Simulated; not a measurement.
# RhGa2Li, PBE with spin-orbit coupling: a self-consistent calculation at fixed positions

Program: an electronic-structure code (development build), plane waves with its own PAW datasets. The cell is strained, with displaced atoms. It was generated, and needn't be a real material.

## Input

Lengths are in Å, energies in eV and positions fractional. Keys for the starting density, mixing and convergence are left out.

```yaml
crystal:
  lattice:
    - [0.013617, 3.156135, 2.833041]
    - [3.089254, -0.002216, 2.848874]
    - [3.133257, 3.215972, -0.046219]
  atoms:
    - { symbol: Rh, position: [0.493498, 0.494348, 0.52045] }
    - { symbol: Ga, position: [0.251712, 0.228149, 0.271255] }
    - { symbol: Ga, position: [0.753229, 0.751779, 0.710111] }
    - { symbol: Li, position: [0.018382, 0.98375, 0.997888] }
kpoints:
  mp_grid: { grid: [5, 5, 5], shift: [0.0, 0.0, 0.5] }
magnetization:
  noncollinear: true
  spin_orbit: true
scf:
  occupations: { method: fermi_dirac }
hamiltonian:
  pseudopotentials: { kind: paw_fr }
  xc: pbe
basis:
  ecutwfc: 420
```

## Result

- Free energy: -14177.6179 eV per cell, -3544.4045 eV per atom (its zero depends on the PAW datasets)
- Energy extrapolated to zero smearing: -14177.5932 eV per cell
- Valence electrons: 46
- k-points at the start of the run: 63
- Spin: spinor wavefunctions, with every site's spin moment under 0.01 μB

Electrons near each atom are the smooth valence density's integral over a sphere (radii in Å: Rh 1.40, Ga 1.40, Li 1.40). The spheres may overlap, only waves up to 11 Å⁻¹ are summed, and the values aren't ionic charges.

| Atom | Electrons |
|---|---|
| Rh 1 | 16.44 |
| Ga 2 | 12.14 |
| Ga 3 | 12.18 |
| Li 4 | 3.10 |

Long-wave Fourier components of the smooth valence density, as its integral over the cell times exp(-iG·r), in electrons:

| h k l | d, Å | Re | Im |
|---|---|---|---|
| 0 0 1 | 3.570 | -13.8 | 1.39 |
| 0 1 0 | 3.505 | -8.57 | -0.12 |
| 1 1 1 | 3.496 | -7.80 | 0.88 |
| 1 0 0 | 3.481 | -9.88 | -0.74 |
| 1 0 1 | 3.186 | -5.21 | -2.00 |
| 0 1 1 | 3.104 | -5.31 | -3.05 |
| 1 1 0 | 2.864 | -5.51 | -0.08 |
| 1 1 2 | 2.244 | 23.4 | 0.98 |
| 1 -1 0 | 2.203 | 23.9 | -1.46 |
| 0 1 -1 | 2.152 | 22.9 | 1.39 |
| 1 0 -1 | 2.115 | 22.7 | -0.04 |
| 2 1 1 | 2.108 | 22.9 | 1.04 |
| 1 2 1 | 2.094 | 22.7 | 2.45 |
| 1 0 2 | 1.919 | 0.36 | 1.71 |

This state isn't known to be the ground state.
